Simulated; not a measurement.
# Fe2Sb2, r2SCAN +U: a self-consistent calculation at fixed positions

Program: an electronic-structure code (development build), plane waves with its own PAW datasets. The cell is a known structure type with other elements put in, at an estimated volume. It was generated, and needn't be a real material.

## Input

Lengths are in Å, energies in eV and positions fractional. Keys for the starting density, mixing and convergence are left out.

```yaml
crystal:
  lattice:
    - [5.67684977, 2.83842488, 2.83842488]
    - [2.83842488, 5.67684977, 2.83842488]
    - [2.83842488, 2.83842488, 5.67684977]
  atoms:
    - { symbol: Fe, position: [0.0, 0.0, 0.0], spin: 5.0 }
    - { symbol: Fe, position: [0.5, 0.5, 0.5], spin: -5.0 }
    - { symbol: Sb, position: [0.25, 0.25, 0.25] }
    - { symbol: Sb, position: [0.75, 0.75, 0.75] }
kpoints:
  mp_grid: { grid: [5, 5, 5], shift: [0.5, 0.5, 0.5] }
magnetization:
  spin_polarized: true
scf:
  occupations: { method: fermi_dirac }
hamiltonian:
  pseudopotentials: { kind: paw }
  xc: r2scan
  hubbard:
    projectors: all-electron-ortho-atomic
    sites: [{ species: Fe, l: d, u_eff: 3.23 }]
basis:
  ecutwfc: 500
```

## Result

- Free energy: -21966.1601 eV per cell, -5491.5400 eV per atom (its zero depends on the PAW datasets)
- Energy extrapolated to zero smearing: -21966.1307 eV per cell
- Valence electrons: 62
- k-points at the start of the run: 63 (the crystal's symmetry wasn't imposed)
- Spin: collinear
- Total spin moment of the cell: about 0.0 μB

Electrons near each atom are the smooth valence density's integral over a sphere (radii in Å: Fe 1.40, Sb 1.40). The spheres may overlap, only waves up to 11 Å⁻¹ are summed, and the values aren't ionic charges. The spin moments are the program's own, from other spheres that don't overlap.

| Atom | Electrons | Spin moment, μB |
|---|---|---|
| Fe 1 | 15.09 | 3.35 |
| Fe 2 | 15.09 | -3.35 |
| Sb 3 | 13.12 | 0.00 |
| Sb 4 | 13.12 | 0.00 |

Long-wave Fourier components of the smooth valence density, as its integral over the cell times exp(-iG·r), in electrons:

| h k l | d, Å | Re | Im |
|---|---|---|---|
| 0 1 1 | 3.277 | 4.72 | 0.00 |
| 1 1 0 | 3.277 | 4.72 | 0.00 |
| 1 0 1 | 3.277 | 4.72 | 0.00 |
| 2 2 2 | 3.277 | 4.72 | 0.00 |
| 1 1 2 | 2.838 | 38.9 | 0.00 |
| 1 2 1 | 2.838 | 38.9 | 0.00 |
| 2 1 1 | 2.838 | 38.9 | 0.00 |
| 0 1 -1 | 2.007 | 28.6 | 0.00 |
| 1 0 -1 | 2.007 | 28.6 | 0.00 |
| 1 -1 0 | 2.007 | 28.6 | 0.00 |
| 2 3 3 | 2.007 | 28.6 | 0.00 |
| 3 2 3 | 2.007 | 28.6 | 0.00 |
| 3 3 2 | 2.007 | 28.6 | 0.00 |
| 0 0 2 | 1.712 | 4.85 | 0.00 |

This state isn't known to be the ground state.
